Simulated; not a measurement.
# AlAs, a composed functional: a self-consistent calculation at fixed positions

Program: an electronic-structure code (development build), plane waves with its own PAW datasets. The cell is a known structure type with other elements put in, then strained and with its atoms displaced. It was generated, and needn't be a real material.

## Input

Lengths are in Å, energies in eV and positions fractional. Keys for the starting density, mixing and convergence are left out.

```yaml
crystal:
  lattice:
    - [-0.057723, 2.802677, 2.775316]
    - [2.675851, -0.021772, 2.739365]
    - [2.666759, 2.757635, -0.01268]
  atoms:
    - { symbol: Al, position: [0.991096, 0.9974, 0.979871] }
    - { symbol: As, position: [0.254743, 0.241717, 0.248877] }
kpoints:
  mp_grid: { grid: [3, 3, 3], shift: [0, 0, 0] }
magnetization:
  spin_polarized: false
scf:
  occupations: { method: fermi_dirac }
hamiltonian:
  pseudopotentials: { kind: paw }
  xc: { exchange: pbe, correlation: pbe, exx: { coeff: 0.319 } }
basis:
  ecutwfc: 420
```

## Result

The hybrid ran on the mesh above. Its free energy and density were then corrected to a 6×6×6 mesh, by adding the change that a PBE run showed between the two meshes.

- Free energy: -5396.8944 eV per cell, -2698.4472 eV per atom (its zero depends on the PAW datasets)
- Valence electrons: 18
- k-points at the start of the run: 14
- Spin: not polarised

Electrons near each atom are the smooth valence density's integral over a sphere (radii in Å: Al 1.40, As 1.40). The spheres may overlap, only waves up to 11 Å⁻¹ are summed, and the values aren't ionic charges.

| Atom | Electrons |
|---|---|
| Al 1 | 2.39 |
| As 2 | 14.48 |

Long-wave Fourier components of the smooth valence density, as its integral over the cell times exp(-iG·r), in electrons:

| h k l | d, Å | Re | Im |
|---|---|---|---|
| 1 0 0 | 3.230 | 0.33 | -10.6 |
| 0 1 0 | 3.174 | 1.16 | -10.5 |
| 0 0 1 | 3.161 | 0.67 | -10.4 |
| 1 1 1 | 3.140 | 0.26 | 10.6 |
| 1 0 1 | 2.790 | -9.29 | 0.27 |
| 1 1 0 | 2.763 | -9.22 | -0.20 |
| 0 1 1 | 2.699 | -9.07 | -0.51 |
| 2 1 1 | 1.971 | 6.90 | -0.03 |
| 1 -1 0 | 1.964 | 6.83 | -0.57 |
| 0 1 -1 | 1.956 | 6.79 | 0.32 |
| 1 0 -1 | 1.948 | 6.77 | -0.25 |
| 1 1 2 | 1.917 | 6.67 | 0.21 |
| 1 2 1 | 1.914 | 6.66 | 0.53 |
| 2 0 1 | 1.694 | 0.12 | 5.81 |

This state isn't known to be the ground state.
